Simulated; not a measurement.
# F4Si4, PBE: a self-consistent calculation at fixed positions

Program: an electronic-structure code (development build), plane waves with its own PAW datasets. The cell is a known structure type with other elements put in, then strained and with its atoms displaced. It was generated, and needn't be a real material.

## Input

Lengths are in Å, energies in eV and positions fractional. Keys for the starting density, mixing and convergence are left out.

```yaml
crystal:
  lattice:
    - [6.750485, -0.024854, 0.081167]
    - [-0.012026, 3.238345, 0.017035]
    - [0.058567, 0.025403, 4.798549]
  atoms:
    - { symbol: F, position: [0.160226, 0.229048, 0.4265] }
    - { symbol: F, position: [0.323871, 0.751635, 0.920822] }
    - { symbol: F, position: [0.633596, 0.299573, 0.088234] }
    - { symbol: F, position: [0.832887, 0.707311, 0.632122] }
    - { symbol: Si, position: [0.566289, 0.319894, 0.626292] }
    - { symbol: Si, position: [0.959901, 0.739106, 0.135448] }
    - { symbol: Si, position: [0.053959, 0.161178, 0.868376] }
    - { symbol: Si, position: [0.444369, 0.819368, 0.347566] }
kpoints:
  mp_grid: { grid: [3, 6, 4], shift: [0.5, 0.0, 0.5] }
magnetization:
  spin_polarized: false
scf:
  occupations: { method: fermi_dirac }
  lower_state_search: "off"
hamiltonian:
  pseudopotentials: { kind: paw }
  xc: pbe
basis:
  ecutwfc: 420
```

## Result

- Free energy: -5768.5199 eV per cell, -721.0650 eV per atom (its zero depends on the PAW datasets)
- Energy extrapolated to zero smearing: -5768.4811 eV per cell
- Valence electrons: 44
- k-points at the start of the run: 36
- Spin: not polarised

Electrons near each atom are the smooth valence density's integral over a sphere (radii in Å: F 0.96, Si 1.40). The spheres may overlap, only waves up to 11 Å⁻¹ are summed, and the values aren't ionic charges.

| Atom | Electrons |
|---|---|
| F 1 | 6.63 |
| F 2 | 6.64 |
| F 3 | 6.63 |
| F 4 | 6.64 |
| Si 5 | 3.21 |
| Si 6 | 3.43 |
| Si 7 | 3.46 |
| Si 8 | 3.21 |

Long-wave Fourier components of the smooth valence density, as its integral over the cell times exp(-iG·r), in electrons:

| h k l | d, Å | Re | Im |
|---|---|---|---|
| 1 0 0 | 6.749 | -0.34 | -0.90 |
| 0 0 1 | 4.797 | 1.19 | 1.21 |
| 1 0 1 | 3.956 | -7.37 | 1.58 |
| 1 0 -1 | 3.866 | -4.67 | -1.83 |
| 2 0 0 | 3.374 | -4.87 | -1.61 |
| 0 1 0 | 3.238 | -1.84 | 0.37 |
| 1 -1 0 | 2.928 | 1.42 | -4.36 |
| 1 1 0 | 2.911 | 0.86 | -2.52 |
| 2 0 1 | 2.792 | -7.91 | -1.86 |
| 2 0 -1 | 2.729 | 9.31 | 2.69 |
| 0 1 1 | 2.697 | -9.96 | 1.13 |
| 0 1 -1 | 2.671 | 8.64 | 2.24 |
| 1 1 1 | 2.511 | 13.9 | 0.08 |
| 1 -1 1 | 2.500 | -11.4 | -1.09 |

This state isn't known to be the ground state.
